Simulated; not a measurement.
# C3OH4, PBE: a self-consistent calculation at fixed positions

Program: an electronic-structure code (development build), plane waves with its own PAW datasets. The system is an isolated atom, molecule or cluster in a periodic box.

## Input

Lengths are in Å, energies in eV and positions fractional. Keys for the starting density, mixing and convergence are left out.

```yaml
crystal:
  lattice:
    - [12.382231, 0.0, 0.0]
    - [0.0, 12.694464, 0.0]
    - [0.0, 0.0, 16.022422]
  atoms:
    - { symbol: C, position: [0.512879561, 0.494526012, 0.533101907] }
    - { symbol: C, position: [0.483565036, 0.49004414, 0.627564779] }
    - { symbol: C, position: [0.523986057, 0.4906655, 0.456969778] }
    - { symbol: O, position: [0.550654998, 0.491989204, 0.375201994] }
    - { symbol: H, position: [0.442554477, 0.431669412, 0.642950641] }
    - { symbol: H, position: [0.447283345, 0.568330588, 0.645717013] }
    - { symbol: H, position: [0.557445523, 0.497199324, 0.657991057] }
    - { symbol: H, position: [0.487053474, 0.517517521, 0.342008943] }
kpoints:
  mp_grid: { grid: [1, 1, 1], shift: [0.0, 0.0, 0.0] }
magnetization:
  spin_polarized: false
scf:
  occupations: { method: cold, width: 0.019 }
  lower_state_search: "off"
hamiltonian:
  pseudopotentials: { kind: paw }
  xc: pbe
basis:
  ecutwfc: 420
```

## Result

- Free energy: -1380.2728 eV per cell, -172.5341 eV per atom (its zero depends on the PAW datasets)
- Energy extrapolated to zero smearing: -1380.2728 eV per cell
- Valence electrons: 22
- k-points at the start of the run: 1
- Spin: not polarised

Electrons near each atom are the smooth valence density's integral over a sphere (radii in Å: C 1.06, O 0.95, H 0.66). The spheres may overlap, only waves up to 11 Å⁻¹ are summed, and the values aren't ionic charges.

| Atom | Electrons |
|---|---|
| C 1 | 4.43 |
| C 2 | 4.74 |
| C 3 | 4.78 |
| O 4 | 5.95 |
| H 5 | 1.10 |
| H 6 | 0.82 |
| H 7 | 0.94 |
| H 8 | 0.95 |

Long-wave Fourier components of the smooth valence density, as its integral over the cell times exp(-iG·r), in electrons:

| h k l | d, Å | Re | Im |
|---|---|---|---|
| 0 0 1 | 16.022 | -16.9 | -0.06 |
| 0 1 0 | 12.694 | -21.2 | -0.86 |
| 1 0 0 | 12.382 | -20.8 | 2.07 |
| 0 1 1 | 9.950 | 16.3 | 0.89 |
| 0 1 -1 | 9.950 | 16.3 | 0.50 |
| 1 0 1 | 9.797 | 17.9 | -1.68 |
| 1 0 -1 | 9.797 | 14.1 | -1.68 |
| 1 1 0 | 8.864 | 20.1 | -1.25 |
| 1 -1 0 | 8.864 | 19.9 | -2.88 |
| 0 0 2 | 8.011 | 5.52 | 0.61 |
| 1 1 1 | 7.756 | -17.4 | 0.79 |
| 1 1 -1 | 7.756 | -13.7 | 1.22 |
| 1 -1 1 | 7.756 | -17.2 | 2.28 |
| 1 -1 -1 | 7.756 | -13.6 | 2.37 |

This state isn't known to be the ground state.
